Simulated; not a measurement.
# Fe2O2, PBE +U: a self-consistent calculation at fixed positions

Program: an electronic-structure code (development build), plane waves with its own PAW datasets. The cell is a known structure type with other elements put in, at an estimated volume. It was generated, and needn't be a real material.

## Input

Lengths are in Å, energies in eV and positions fractional. Keys for the starting density, mixing and convergence are left out.

```yaml
crystal:
  lattice:
    - [2.19307139, 2.19307139, 0.0]
    - [-2.19307139, 2.19307139, 0.0]
    - [0.0, 0.0, 4.38614277]
  atoms:
    - { symbol: Fe, position: [0.0, 0.0, 0.0], spin: 4.0 }
    - { symbol: Fe, position: [0.5, 0.5, 0.5], spin: 4.0 }
    - { symbol: O, position: [0.0, 0.0, 0.5] }
    - { symbol: O, position: [0.5, 0.5, 0.0] }
kpoints:
  mp_grid: { grid: [6, 6, 4], shift: [0.0, 0.0, 0.0] }
magnetization:
  spin_polarized: true
scf:
  occupations: { method: fermi_dirac, width: 0.0116 }
hamiltonian:
  pseudopotentials: { kind: paw }
  xc: pbe
  hubbard:
    projectors: all-electron-ortho-atomic
    sites: [{ species: Fe, l: d, u_eff: 3.75 }]
basis:
  ecutwfc: 420
```

## Result

- Free energy: -10092.1181 eV per cell, -2523.0295 eV per atom (its zero depends on the PAW datasets)
- Energy extrapolated to zero smearing: -10092.1181 eV per cell
- Valence electrons: 44
- k-points at the start of the run: 76 (the crystal's symmetry wasn't imposed)
- Spin: collinear
- Total spin moment of the cell: about 8.0 μB

Electrons near each atom are the smooth valence density's integral over a sphere (radii in Å: Fe 1.40, O 0.95). The spheres may overlap, only waves up to 11 Å⁻¹ are summed, and the values aren't ionic charges. The spin moments are the program's own, from other spheres that don't overlap.

| Atom | Electrons | Spin moment, μB |
|---|---|---|
| Fe 1 | 15.27 | 3.50 |
| Fe 2 | 15.27 | 3.50 |
| O 3 | 5.71 | 0.20 |
| O 4 | 5.71 | 0.20 |

Long-wave Fourier components of the smooth valence density, as its integral over the cell times exp(-iG·r), in electrons:

| h k l | d, Å | Re | Im |
|---|---|---|---|
| 0 1 1 | 2.532 | 12.4 | 0.00 |
| 0 1 -1 | 2.532 | 12.6 | 0.00 |
| 1 0 1 | 2.532 | 12.5 | 0.00 |
| 1 0 -1 | 2.532 | 12.5 | 0.00 |
| 1 1 0 | 2.193 | 25.2 | 0.00 |
| 1 -1 0 | 2.193 | 25.2 | 0.00 |
| 0 0 2 | 2.193 | 25.1 | 0.00 |
| 1 1 -1 | 1.962 | 0.25 | 0.00 |
| 1 -1 1 | 1.962 | -0.25 | 0.00 |
| 1 0 2 | 1.791 | -0.16 | 0.00 |
| 1 0 -2 | 1.791 | 0.16 | 0.00 |
| 0 2 0 | 1.551 | 16.4 | 0.00 |
| 2 0 0 | 1.551 | 16.5 | 0.00 |
| 1 1 2 | 1.551 | 16.3 | 0.00 |

This state isn't known to be the ground state.
